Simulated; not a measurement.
# Na2N2O6, r2SCAN: a self-consistent calculation at fixed positions

Program: an electronic-structure code (development build), plane waves with its own PAW datasets. The cell is strained, with displaced atoms. It was generated, and needn't be a real material.

## Input

Lengths are in Å, energies in eV and positions fractional. Keys for the starting density, mixing and convergence are left out.

```yaml
crystal:
  lattice:
    - [4.952807, 0.02089, 0.012235]
    - [-2.458313, 4.24343, -0.022459]
    - [-2.456733, 1.386477, 5.542911]
  atoms:
    - { symbol: Na, position: [0.046957, 0.019616, 0.021337] }
    - { symbol: Na, position: [0.488329, 0.482933, 0.499587] }
    - { symbol: "N", position: [0.275183, 0.778576, 0.762276] }
    - { symbol: "N", position: [0.728467, 0.236492, 0.251968] }
    - { symbol: O, position: [0.55643, 0.774279, 0.760693] }
    - { symbol: O, position: [0.274165, 0.021033, 0.758162] }
    - { symbol: O, position: [0.010992, 0.496196, 0.760912] }
    - { symbol: O, position: [0.520583, 0.310145, 0.235633] }
    - { symbol: O, position: [0.77879, 0.02327, 0.260273] }
    - { symbol: O, position: [0.000984, 0.495917, 0.222143] }
kpoints:
  mp_grid: { grid: [4, 4, 3], shift: [0.0, 0.0, 0.0] }
magnetization:
  spin_polarized: false
scf:
  occupations: { method: tetrahedron }
  lower_state_search: "off"
hamiltonian:
  pseudopotentials: { kind: paw }
  xc: r2scan
basis:
  ecutwfc: 500
```

## Result

- Free energy: -7150.2909 eV per cell, -715.0291 eV per atom (its zero depends on the PAW datasets)
- Valence electrons: 64
- k-points at the start of the run: 26
- Spin: not polarised

Electrons near each atom are the smooth valence density's integral over a sphere (radii in Å: Na 1.40, N 1.02, O 0.95). The spheres may overlap, only waves up to 11 Å⁻¹ are summed, and the values aren't ionic charges.

| Atom | Electrons |
|---|---|
| Na 1 | 8.48 |
| Na 2 | 8.44 |
| N 3 | 6.27 |
| N 4 | 6.99 |
| O 5 | 5.72 |
| O 6 | 6.15 |
| O 7 | 5.79 |
| O 8 | 6.11 |
| O 9 | 6.20 |
| O 10 | 5.92 |

Long-wave Fourier components of the smooth valence density, as its integral over the cell times exp(-iG·r), in electrons:

| h k l | d, Å | Re | Im |
|---|---|---|---|
| 0 0 1 | 5.554 | 2.37 | -1.01 |
| 1 0 0 | 4.160 | -0.74 | -0.64 |
| 0 1 0 | 4.129 | -0.50 | -3.05 |
| 1 -1 -1 | 4.123 | -1.05 | -0.15 |
| 1 0 -1 | 3.818 | -0.96 | 0.17 |
| 1 -1 0 | 3.809 | -0.08 | -0.97 |
| 0 1 1 | 3.777 | -3.46 | 2.05 |
| 1 0 1 | 2.991 | 26.7 | -4.21 |
| 0 1 -1 | 2.988 | 26.2 | -1.63 |
| 1 -1 -2 | 2.968 | 26.8 | -0.38 |
| 0 0 2 | 2.777 | -17.6 | -1.28 |
| 1 -1 1 | 2.636 | -1.37 | -2.64 |
| 1 0 -2 | 2.633 | 0.37 | -1.49 |
| 0 1 2 | 2.614 | -1.80 | 0.22 |

This state isn't known to be the ground state.
